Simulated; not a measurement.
# Yb3LaP4, PBEsol: a self-consistent calculation at fixed positions

Program: an electronic-structure code (development build), plane waves with its own PAW datasets. The cell is a crystal's, with a point defect. It was generated, and needn't be a real material.

## Input

Lengths are in Å, energies in eV and positions fractional. Keys for the starting density, mixing and convergence are left out.

```yaml
crystal:
  lattice:
    - [-2.741113, -0.013018, 2.765767]
    - [2.703764, -5.52526, 2.754453]
    - [2.690147, 5.485607, 2.688764]
  atoms:
    - { symbol: Yb, position: [0.985855, 0.246484, 0.809924] }
    - { symbol: La, position: [0.938405, 0.722467, 0.241708] }
    - { symbol: Yb, position: [0.538442, 0.253824, 0.250538] }
    - { symbol: Yb, position: [0.525508, 0.769198, 0.757751] }
    - { symbol: P, position: [0.023919, 0.995206, 0.986345] }
    - { symbol: P, position: [0.932342, 0.490716, 0.455342] }
    - { symbol: P, position: [0.523772, 0.960121, 0.537108] }
    - { symbol: P, position: [0.455176, 0.481088, 0.960198] }
kpoints:
  mp_grid: { grid: [5, 3, 3], shift: [0.0, 0.0, 0.0] }
magnetization:
  spin_polarized: false
scf:
  occupations: { method: fermi_dirac }
  lower_state_search: "off"
hamiltonian:
  pseudopotentials: { kind: paw }
  xc: pbesol
basis:
  ecutwfc: 420
```

## Result

- Free energy: -50156.9690 eV per cell, -6269.6211 eV per atom (its zero depends on the PAW datasets)
- Energy extrapolated to zero smearing: -50156.7532 eV per cell
- Valence electrons: 103
- k-points at the start of the run: 23
- Spin: not polarised

Electrons near each atom are the smooth valence density's integral over a sphere (radii in Å: Yb 1.40, La 1.40, P 1.39). The spheres may overlap, only waves up to 11 Å⁻¹ are summed, and the values aren't ionic charges.

| Atom | Electrons |
|---|---|
| Yb 1 | 22.40 |
| La 2 | 8.55 |
| Yb 3 | 22.27 |
| Yb 4 | 22.42 |
| P 5 | 4.85 |
| P 6 | 4.87 |
| P 7 | 4.79 |
| P 8 | 4.86 |

Long-wave Fourier components of the smooth valence density, as its integral over the cell times exp(-iG·r), in electrons:

| h k l | d, Å | Re | Im |
|---|---|---|---|
| 0 1 0 | 6.320 | 1.00 | -12.9 |
| 0 0 1 | 6.259 | 9.50 | 12.8 |
| 0 1 -1 | 5.505 | 15.1 | -13.5 |
| 1 0 0 | 3.894 | -12.7 | 11.8 |
| 0 1 1 | 3.831 | -13.9 | -1.32 |
| 1 1 0 | 3.332 | -0.76 | -13.9 |
| 0 2 -1 | 3.323 | -2.47 | 9.72 |
| 1 0 1 | 3.312 | 8.27 | 8.48 |
| 1 0 -1 | 3.301 | 3.99 | -11.4 |
| 1 -1 0 | 3.299 | -2.90 | 13.1 |
| 0 1 -2 | 3.297 | -12.1 | 10.8 |
| 1 1 -1 | 3.189 | -43.7 | -0.80 |
| 1 -1 1 | 3.169 | -46.6 | 9.91 |
| 0 2 0 | 3.160 | -46.4 | 4.52 |

This state isn't known to be the ground state.
